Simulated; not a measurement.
# CsHgF3, r2SCAN: a self-consistent calculation at fixed positions

Program: an electronic-structure code (development build), plane waves with its own PAW datasets. The cell is a known structure type with other elements put in, at an estimated volume. It was generated, and needn't be a real material.

## Input

Lengths are in Å, energies in eV and positions fractional. Keys for the starting density, mixing and convergence are left out.

```yaml
crystal:
  lattice:
    - [4.487036, 0.0, 0.0]
    - [0.0, 4.487036, 0.0]
    - [0.0, 0.0, 4.487036]
  atoms:
    - { symbol: Cs, position: [0.0, 0.0, 0.0] }
    - { symbol: Hg, position: [0.5, 0.5, 0.5] }
    - { symbol: F, position: [0.0, 0.5, 0.5] }
    - { symbol: F, position: [0.5, 0.0, 0.5] }
    - { symbol: F, position: [0.5, 0.5, 0.0] }
kpoints:
  mp_grid: { grid: [4, 4, 4], shift: [0.5, 0.5, 0.5] }
magnetization:
  spin_polarized: false
scf:
  occupations: { method: fermi_dirac, width: 0.0111 }
  lower_state_search: "off"
hamiltonian:
  pseudopotentials: { kind: paw }
  xc: r2scan
basis:
  ecutwfc: 500
```

## Result

- Free energy: -21945.2446 eV per cell, -4389.0489 eV per atom (its zero depends on the PAW datasets)
- Energy extrapolated to zero smearing: -21945.2446 eV per cell
- Valence electrons: 50
- k-points at the start of the run: 4
- Spin: not polarised

Electrons near each atom are the smooth valence density's integral over a sphere (radii in Å: Cs 1.40, Hg 1.40, F 0.96). The spheres may overlap, only waves up to 11 Å⁻¹ are summed, and the values aren't ionic charges.

| Atom | Electrons |
|---|---|
| Cs 1 | 6.70 |
| Hg 2 | 18.47 |
| F 3 | 6.71 |
| F 4 | 6.71 |
| F 5 | 6.71 |

Long-wave Fourier components of the smooth valence density, as its integral over the cell times exp(-iG·r), in electrons:

| h k l | d, Å | Re | Im |
|---|---|---|---|
| 0 0 1 | 4.487 | -16.9 | 0.00 |
| 0 1 0 | 4.487 | -16.9 | 0.00 |
| 1 0 0 | 4.487 | -16.9 | 0.00 |
| 0 1 1 | 3.173 | 10.7 | 0.00 |
| 0 1 -1 | 3.173 | 10.7 | 0.00 |
| 1 0 1 | 3.173 | 10.7 | 0.00 |
| 1 0 -1 | 3.173 | 10.7 | 0.00 |
| 1 1 0 | 3.173 | 10.7 | 0.00 |
| 1 -1 0 | 3.173 | 10.7 | 0.00 |
| 1 1 1 | 2.591 | 6.24 | 0.00 |
| 1 1 -1 | 2.591 | 6.24 | 0.00 |
| 1 -1 1 | 2.591 | 6.24 | 0.00 |
| 1 -1 -1 | 2.591 | 6.24 | 0.00 |
| 0 0 2 | 2.244 | 24.0 | 0.00 |

This state isn't known to be the ground state.
